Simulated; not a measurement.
# Ni2B2, PBE: a self-consistent calculation at fixed positions

Program: an electronic-structure code (development build), plane waves with its own PAW datasets. The cell matches entry 9008947 of the Crystallography Open Database, at 0.991 times its volume per atom.

## Input

Lengths are in Å, energies in eV and positions fractional. Keys for the starting density, mixing and convergence are left out.

```yaml
crystal:
  lattice:
    - [2.916043, 0.0, 0.0]
    - [1.458022, -3.686676, 0.0]
    - [0.0, 0.0, -2.956918]
  atoms:
    - { symbol: Ni, position: [0.146, 0.708, 0.75] }
    - { symbol: Ni, position: [0.854, 0.292, 0.25] }
    - { symbol: B, position: [0.44, 0.12, 0.75] }
    - { symbol: B, position: [0.56, 0.88, 0.25] }
kpoints:
  mp_grid: { grid: [7, 5, 6], shift: [0.0, 0.5, 0.5] }
magnetization:
  spin_polarized: false
scf:
  occupations: { method: fermi_dirac }
  lower_state_search: "off"
hamiltonian:
  pseudopotentials: { kind: paw }
  xc: pbe
basis:
  ecutwfc: 420
```

## Result

- Free energy: -11992.2110 eV per cell, -2998.0528 eV per atom (its zero depends on the PAW datasets)
- Energy extrapolated to zero smearing: -11992.1928 eV per cell
- Valence electrons: 42
- k-points at the start of the run: 54
- Spin: not polarised

Electrons near each atom are the smooth valence density's integral over a sphere (radii in Å: Ni 1.38, B 1.15). The spheres may overlap, only waves up to 11 Å⁻¹ are summed, and the values aren't ionic charges.

| Atom | Electrons |
|---|---|
| Ni 1 | 18.43 |
| Ni 2 | 18.43 |
| B 3 | 3.44 |
| B 4 | 3.44 |

Long-wave Fourier components of the smooth valence density, as its integral over the cell times exp(-iG·r), in electrons:

| h k l | d, Å | Re | Im |
|---|---|---|---|
| 0 1 0 | 3.687 | -5.11 | 0.00 |
| 1 0 0 | 2.712 | 13.5 | 0.00 |
| 1 1 0 | 2.712 | 13.5 | 0.00 |
| 0 1 1 | 2.307 | -21.4 | 0.00 |
| 0 1 -1 | 2.307 | 21.4 | 0.00 |
| 1 0 1 | 1.998 | 16.9 | 0.00 |
| 1 0 -1 | 1.998 | -16.9 | 0.00 |
| 1 1 1 | 1.998 | -16.9 | 0.00 |
| 1 1 -1 | 1.998 | 16.9 | 0.00 |
| 1 2 0 | 1.879 | -18.7 | 0.00 |
| 1 -1 0 | 1.879 | -18.7 | 0.00 |
| 0 2 0 | 1.843 | -16.7 | 0.00 |
| 1 2 1 | 1.586 | -6.53 | 0.00 |
| 1 2 -1 | 1.586 | 6.53 | 0.00 |

This state isn't known to be the ground state.
